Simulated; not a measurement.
# Cs4Sn2As4, r2SCAN: a self-consistent calculation at fixed positions

Program: an electronic-structure code (development build), plane waves with its own PAW datasets. The cell is a known structure type with other elements put in, then strained and with its atoms displaced. It was generated, and needn't be a real material.

## Input

Lengths are in Å, energies in eV and positions fractional. Keys for the starting density, mixing and convergence are left out.

```yaml
crystal:
  lattice:
    - [0.025042, 0.067189, 7.22609]
    - [7.28376, -3.790778, 3.602177]
    - [7.2802, 3.83105, -3.551768]
  atoms:
    - { symbol: Cs, position: [0.376665, 0.016166, 0.732316] }
    - { symbol: Cs, position: [0.688268, 0.954461, 0.314101] }
    - { symbol: Cs, position: [0.140449, 0.699048, 0.973996] }
    - { symbol: Cs, position: [0.816227, 0.32563, 0.986991] }
    - { symbol: Sn, position: [0.26223, 0.511057, 0.486068] }
    - { symbol: Sn, position: [0.765, 0.475386, 0.502188] }
    - { symbol: As, position: [0.355135, 0.780713, 0.402851] }
    - { symbol: As, position: [0.630034, 0.223822, 0.572908] }
    - { symbol: As, position: [0.125083, 0.450586, 0.742097] }
    - { symbol: As, position: [0.819463, 0.581939, 0.203724] }
kpoints:
  mp_grid: { grid: [4, 3, 3], shift: [0.5, 0.5, 0.5] }
magnetization:
  spin_polarized: false
scf:
  occupations: { method: gaussian, width: 0.0349 }
  lower_state_search: "off"
hamiltonian:
  pseudopotentials: { kind: paw }
  xc: r2scan
basis:
  ecutwfc: 500
```

## Result

- Free energy: -54284.1055 eV per cell, -5428.4105 eV per atom (its zero depends on the PAW datasets)
- Energy extrapolated to zero smearing: -54284.1055 eV per cell
- Valence electrons: 124
- k-points at the start of the run: 18
- Spin: not polarised

Electrons near each atom are the smooth valence density's integral over a sphere (radii in Å: Cs 1.40, Sn 1.40, As 1.40). The spheres may overlap, only waves up to 11 Å⁻¹ are summed, and the values aren't ionic charges.

| Atom | Electrons |
|---|---|
| Cs 1 | 6.70 |
| Cs 2 | 6.70 |
| Cs 3 | 6.68 |
| Cs 4 | 6.68 |
| Sn 5 | 12.27 |
| Sn 6 | 12.27 |
| As 7 | 14.00 |
| As 8 | 14.11 |
| As 9 | 14.08 |
| As 10 | 13.98 |

Long-wave Fourier components of the smooth valence density, as its integral over the cell times exp(-iG·r), in electrons:

| h k l | d, Å | Re | Im |
|---|---|---|---|
| 0 1 1 | 7.282 | 35.7 | 2.90 |
| 0 0 1 | 6.814 | -34.7 | 0.00 |
| 0 1 0 | 6.784 | -36.5 | 3.17 |
| 1 1 0 | 6.490 | -5.32 | 0.27 |
| 1 0 -1 | 6.455 | 4.25 | -0.33 |
| 1 0 0 | 5.315 | -2.34 | 4.04 |
| 1 1 -1 | 5.217 | 4.76 | -1.32 |
| 1 1 1 | 4.311 | -24.9 | -7.39 |
| 1 -1 -1 | 4.275 | 18.8 | 2.31 |
| 1 2 0 | 4.243 | 23.3 | 0.02 |
| 1 0 -2 | 4.238 | -30.4 | 6.09 |
| 0 1 2 | 4.115 | -28.5 | 1.79 |
| 0 2 1 | 4.095 | -16.6 | -0.47 |
| 1 2 1 | 4.042 | -4.82 | -2.26 |

This state isn't known to be the ground state.
